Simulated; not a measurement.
# K2Cl2F8, PBE: a self-consistent calculation at fixed positions

Program: an electronic-structure code (development build), plane waves with its own PAW datasets. The cell is a slab in vacuum. It was generated, and needn't be a real material.

## Input

Lengths are in Å, energies in eV and positions fractional. Keys for the starting density, mixing and convergence are left out.

```yaml
crystal:
  lattice:
    - [5.525574, 0.0, 0.0]
    - [-2.78072, -4.797565, 0.0]
    - [0.0, 0.0, 22.16433046]
  atoms:
    - { symbol: K, position: [0.715774, 0.256093, 0.43613138] }
    - { symbol: K, position: [0.046111, 0.918207, 0.64168483] }
    - { symbol: Cl, position: [0.057629, 0.928134, 0.33257547] }
    - { symbol: Cl, position: [0.393601, 0.599095, 0.53944033] }
    - { symbol: F, position: [0.230421, 0.272562, 0.35689201] }
    - { symbol: F, position: [0.564174, 0.94888, 0.5651519] }
    - { symbol: F, position: [0.72247, 0.77001, 0.35879738] }
    - { symbol: F, position: [0.046065, 0.417587, 0.56758949] }
    - { symbol: F, position: [0.245082, 0.772253, 0.35949138] }
    - { symbol: F, position: [0.561343, 0.426351, 0.56514486] }
    - { symbol: F, position: [0.390892, 0.593668, 0.4610411] }
    - { symbol: F, position: [0.708611, 0.250692, 0.66742453] }
kpoints:
  mp_grid: { grid: [4, 4, 1], shift: [0.5, 0.0, 0.0] }
magnetization:
  spin_polarized: false
scf:
  occupations: { method: fermi_dirac }
hamiltonian:
  pseudopotentials: { kind: paw }
  xc: pbe
basis:
  ecutwfc: 420
```

## Result

- Free energy: -11685.9726 eV per cell, -973.8311 eV per atom (its zero depends on the PAW datasets)
- Energy extrapolated to zero smearing: -11685.7815 eV per cell
- Valence electrons: 88
- k-points at the start of the run: 8
- Spin: not polarised

Electrons near each atom are the smooth valence density's integral over a sphere (radii in Å: K 1.40, Cl 1.28, F 0.96). The spheres may overlap, only waves up to 11 Å⁻¹ are summed, and the values aren't ionic charges.

| Atom | Electrons |
|---|---|
| K 1 | 7.76 |
| K 2 | 7.76 |
| Cl 3 | 6.84 |
| Cl 4 | 7.00 |
| F 5 | 6.66 |
| F 6 | 6.63 |
| F 7 | 6.68 |
| F 8 | 6.64 |
| F 9 | 6.66 |
| F 10 | 6.65 |
| F 11 | 6.68 |
| F 12 | 6.56 |

Long-wave Fourier components of the smooth valence density, as the integral over the cell of the density times exp(-iG·r), in electrons:

| h k l | d, Å | Re | Im |
|---|---|---|---|
| 0 0 1 | 22.164 | -66.3 | -4.25 |
| 0 0 2 | 11.082 | 18.6 | 2.54 |
| 0 0 3 | 7.388 | 19.4 | 5.71 |
| 0 0 4 | 5.541 | -25.9 | -15.3 |
| 0 1 0 | 4.798 | -3.70 | 0.91 |
| 1 -1 0 | 4.796 | -0.65 | 5.54 |
| 1 0 0 | 4.781 | -6.64 | -1.18 |
| 0 1 1 | 4.689 | 16.8 | -2.01 |
| 0 1 -1 | 4.689 | -1.59 | 1.31 |
| 1 -1 1 | 4.688 | 4.36 | -17.8 |
| 1 -1 -1 | 4.688 | 0.21 | 0.77 |
| 1 0 1 | 4.673 | 0.04 | -0.85 |
| 1 0 -1 | 4.673 | 19.2 | 2.70 |
| 0 0 5 | 4.433 | 8.96 | 19.5 |

This state isn't known to be the ground state.
